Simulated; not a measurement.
# Zr15Pd8, PBEsol: a self-consistent calculation at fixed positions

Program: an electronic-structure code (development build), plane waves with its own PAW datasets. The cell is a crystal's, with a point defect. It was generated, and needn't be a real material.

## Input

Lengths are in Å, energies in eV and positions fractional. Keys for the starting density, mixing and convergence are left out.

```yaml
crystal:
  lattice:
    - [0.004828, 6.5837, 0.009226]
    - [4.950901, -1.634711, 5.431615]
    - [8.204646, 1.644367, -5.385981]
  atoms:
    - { symbol: Zr, position: [0.136192, 0.919087, 0.275169] }
    - { symbol: Zr, position: [0.15272, 0.412414, 0.730237] }
    - { symbol: Zr, position: [0.172979, 0.666545, 0.989559] }
    - { symbol: Zr, position: [0.662726, 0.931014, 0.242327] }
    - { symbol: Zr, position: [0.65956, 0.444425, 0.747258] }
    - { symbol: Zr, position: [0.667412, 0.686647, 0.983349] }
    - { symbol: Zr, position: [0.649846, 0.176129, 0.481511] }
    - { symbol: Zr, position: [0.335014, 0.818852, 0.502583] }
    - { symbol: Zr, position: [0.329946, 0.333971, 0.001524] }
    - { symbol: Zr, position: [0.34352, 0.58524, 0.245027] }
    - { symbol: Zr, position: [0.333832, 0.071177, 0.763641] }
    - { symbol: Zr, position: [0.848492, 0.788885, 0.507263] }
    - { symbol: Zr, position: [0.833126, 0.342774, 0.018151] }
    - { symbol: Zr, position: [0.823168, 0.582008, 0.26023] }
    - { symbol: Zr, position: [0.851002, 0.061115, 0.764621] }
    - { symbol: Pd, position: [0.98085, 0.98699, 0.992886] }
    - { symbol: Pd, position: [0.991532, 0.492293, 0.515203] }
    - { symbol: Pd, position: [0.980807, 0.755044, 0.74757] }
    - { symbol: Pd, position: [0.029474, 0.263166, 0.274754] }
    - { symbol: Pd, position: [0.494529, 0.003509, 0.002002] }
    - { symbol: Pd, position: [0.505629, 0.51045, 0.490997] }
    - { symbol: Pd, position: [0.47401, 0.732778, 0.775521] }
    - { symbol: Pd, position: [0.502303, 0.259396, 0.236012] }
kpoints:
  mp_grid: { grid: [3, 3, 2], shift: [0.5, 0.0, 0.0] }
magnetization:
  spin_polarized: false
scf:
  occupations: { method: fermi_dirac }
  lower_state_search: "off"
hamiltonian:
  pseudopotentials: { kind: paw }
  xc: pbesol
basis:
  ecutwfc: 420
```

## Result

- Free energy: -117189.0359 eV per cell, -5095.1755 eV per atom (its zero depends on the PAW datasets)
- Energy extrapolated to zero smearing: -117188.6836 eV per cell
- Valence electrons: 324
- k-points at the start of the run: 10
- Spin: not polarised

Electrons near each atom are the smooth valence density's integral over a sphere (radii in Å: Zr 1.40, Pd 1.40). The spheres may overlap, only waves up to 11 Å⁻¹ are summed, and the values aren't ionic charges.

| Atom | Electrons |
|---|---|
| Zr 1 | 10.16 |
| Zr 2 | 10.11 |
| Zr 3 | 10.19 |
| Zr 4 | 10.09 |
| Zr 5 | 10.12 |
| Zr 6 | 10.23 |
| Zr 7 | 9.98 |
| Zr 8 | 10.10 |
| Zr 9 | 10.11 |
| Zr 10 | 10.12 |
| Zr 11 | 10.05 |
| Zr 12 | 10.24 |
| Zr 13 | 10.07 |
| Zr 14 | 10.13 |
| Zr 15 | 10.10 |
| Pd 16 | 17.40 |
| Pd 17 | 17.41 |
| Pd 18 | 17.49 |
| Pd 19 | 17.27 |
| Pd 20 | 17.33 |
| Pd 21 | 17.39 |
| Pd 22 | 17.48 |
| Pd 23 | 17.38 |

Long-wave Fourier components of the smooth valence density, as the integral over the cell of the density times exp(-iG·r), in electrons:

| h k l | d, Å | Re | Im |
|---|---|---|---|
| 0 0 1 | 9.693 | 11.3 | 1.15 |
| 0 1 0 | 7.261 | -11.5 | 14.9 |
| 0 1 1 | 6.306 | 3.61 | -5.19 |
| 1 0 0 | 6.304 | -4.11 | 7.95 |
| 1 0 1 | 5.833 | -3.00 | -0.92 |
| 1 -1 0 | 5.450 | -1.13 | -2.57 |
| 0 1 -1 | 5.417 | 67.3 | -5.67 |
| 1 0 -1 | 4.867 | -4.75 | -10.3 |
| 1 -1 1 | 4.859 | 8.63 | 6.53 |
| 0 0 2 | 4.846 | -7.18 | 11.2 |
| 1 -1 -1 | 4.650 | 8.41 | 3.45 |
| 0 1 2 | 4.360 | -9.20 | 15.7 |
| 1 1 1 | 4.289 | -0.34 | 1.35 |
| 1 1 0 | 4.279 | 2.05 | 6.24 |

This state isn't known to be the ground state.
